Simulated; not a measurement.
# Si2Cd2P4, PBE0: a self-consistent calculation at fixed positions

Program: an electronic-structure code (development build), plane waves with its own PAW datasets. The cell is a known structure type with other elements put in, then strained and with its atoms displaced. It was generated, and needn't be a real material.

## Input

Lengths are in Å, energies in eV and positions fractional. Keys for the starting density, mixing and convergence are left out.

```yaml
crystal:
  lattice:
    - [0.015245, 5.892178, 0.080752]
    - [5.798787, 0.015245, -0.004818]
    - [2.911535, 2.877963, -5.351875]
  atoms:
    - { symbol: Si, position: [0.501962, 0.501903, 0.000924] }
    - { symbol: Si, position: [0.248114, 0.746269, 0.504733] }
    - { symbol: Cd, position: [0.998305, 0.005903, 0.004942] }
    - { symbol: Cd, position: [0.746118, 0.249388, 0.499351] }
    - { symbol: P, position: [0.36357, 0.401741, 0.75828] }
    - { symbol: P, position: [0.591665, 0.131497, 0.251071] }
    - { symbol: P, position: [0.879438, 0.835941, 0.742062] }
    - { symbol: P, position: [0.1566, 0.620051, 0.249031] }
kpoints:
  mp_grid: { grid: [2, 2, 2], shift: [0, 0, 0] }
magnetization:
  spin_polarized: false
scf:
  occupations: { method: methfessel_paxton, width: 0.2479 }
hamiltonian:
  pseudopotentials: { kind: paw }
  xc: pbe0
basis:
  ecutwfc: 420
```

## Result

The hybrid ran on the mesh above. Its free energy and density were then corrected to a 4×4×4 mesh, by adding the change that a PBE run showed between the two meshes.

- Free energy: -20814.8146 eV per cell, -2601.8518 eV per atom (its zero depends on the PAW datasets)
- Valence electrons: 68
- k-points at the start of the run: 8
- Spin: not polarised

Electrons near each atom are the smooth valence density's integral over a sphere (radii in Å: Si 1.40, Cd 1.40, P 1.39). The spheres may overlap, only waves up to 11 Å⁻¹ are summed, and the values aren't ionic charges.

| Atom | Electrons |
|---|---|
| Si 1 | 3.38 |
| Si 2 | 3.36 |
| Cd 3 | 18.79 |
| Cd 4 | 18.80 |
| P 5 | 4.61 |
| P 6 | 4.60 |
| P 7 | 4.58 |
| P 8 | 4.57 |

Long-wave Fourier components of the smooth valence density, as its integral over the cell times exp(-iG·r), in electrons:

| h k l | d, Å | Re | Im |
|---|---|---|---|
| 0 0 1 | 5.388 | 0.00 | -0.55 |
| 1 0 0 | 5.230 | 13.6 | 13.6 |
| 0 1 1 | 5.110 | 13.0 | 12.4 |
| 1 0 1 | 5.109 | 14.2 | -14.0 |
| 0 1 0 | 5.103 | 13.4 | -14.5 |
| 1 1 1 | 4.143 | 0.04 | -1.84 |
| 1 -1 0 | 4.122 | -0.03 | 0.30 |
| 1 1 0 | 3.314 | 30.9 | 8.73 |
| 1 -1 -1 | 3.307 | 31.0 | -7.04 |
| 1 1 2 | 3.256 | 30.9 | -9.10 |
| 1 -1 1 | 3.241 | 30.7 | 8.75 |
| 1 0 -1 | 3.105 | 13.3 | -13.0 |
| 0 1 2 | 3.056 | 13.8 | -14.6 |
| 0 1 -1 | 3.051 | 13.2 | 12.9 |

This state isn't known to be the ground state.
